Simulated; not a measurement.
# Rh3V3As3, PBE: a self-consistent calculation at fixed positions

Program: an electronic-structure code (development build), plane waves with its own PAW datasets. The cell is a known structure type with other elements put in, then strained and with its atoms displaced. It was generated, and needn't be a real material.

## Input

Lengths are in Å, energies in eV and positions fractional. Keys for the starting density, mixing and convergence are left out.

```yaml
crystal:
  lattice:
    - [6.197245, -0.057096, -0.058357]
    - [-3.148069, 5.607641, -0.027719]
    - [-0.033986, -0.038263, 3.699603]
  atoms:
    - { symbol: Rh, position: [0.226944, 0.931655, 0.998191] }
    - { symbol: Rh, position: [0.76808, 0.738875, 0.997883] }
    - { symbol: Rh, position: [0.981411, 0.246667, 0.981891] }
    - { symbol: V, position: [0.600786, 0.004829, 0.529389] }
    - { symbol: V, position: [0.402697, 0.406756, 0.485838] }
    - { symbol: V, position: [0.007435, 0.540981, 0.427822] }
    - { symbol: As, position: [0.993706, 0.960623, 0.480886] }
    - { symbol: As, position: [0.333479, 0.660967, 0.98526] }
    - { symbol: As, position: [0.648145, 0.36352, 0.027626] }
kpoints:
  mp_grid: { grid: [4, 3, 5], shift: [0.5, 0.0, 0.5] }
magnetization:
  spin_polarized: false
scf:
  occupations: { method: cold, width: 0.1116 }
  lower_state_search: "off"
hamiltonian:
  pseudopotentials: { kind: paw }
  xc: pbe
basis:
  ecutwfc: 420
```

## Result

- Free energy: -42515.1693 eV per cell, -4723.9077 eV per atom (its zero depends on the PAW datasets)
- Energy extrapolated to zero smearing: -42515.1683 eV per cell
- Valence electrons: 135
- k-points at the start of the run: 30
- Spin: not polarised

Electrons near each atom are the smooth valence density's integral over a sphere (radii in Å: Rh 1.40, V 1.40, As 1.40). The spheres may overlap, only waves up to 11 Å⁻¹ are summed, and the values aren't ionic charges.

| Atom | Electrons |
|---|---|
| Rh 1 | 16.89 |
| Rh 2 | 17.06 |
| Rh 3 | 16.57 |
| V 4 | 12.07 |
| V 5 | 12.22 |
| V 6 | 12.43 |
| As 7 | 14.87 |
| As 8 | 14.93 |
| As 9 | 14.86 |

Long-wave Fourier components of the smooth valence density, as its integral over the cell times exp(-iG·r), in electrons:

| h k l | d, Å | Re | Im |
|---|---|---|---|
| 0 1 0 | 5.577 | 0.82 | 6.81 |
| 1 -1 0 | 5.459 | 3.76 | -1.77 |
| 1 0 0 | 5.375 | 10.0 | 1.11 |
| 0 0 1 | 3.699 | 21.0 | -3.87 |
| 1 -2 0 | 3.214 | 0.50 | -7.47 |
| 1 1 0 | 3.163 | 15.2 | -1.48 |
| 0 1 -1 | 3.112 | -6.13 | 0.74 |
| 2 -1 0 | 3.098 | 7.13 | 10.5 |
| 1 0 -1 | 3.085 | -2.16 | 4.25 |
| 1 -1 -1 | 3.071 | 1.18 | -4.17 |
| 0 1 1 | 3.053 | -6.51 | 11.6 |
| 1 -1 1 | 3.053 | -9.94 | -3.48 |
| 1 0 1 | 3.010 | -1.05 | -3.27 |
| 0 2 0 | 2.789 | 7.15 | 14.2 |

This state isn't known to be the ground state.
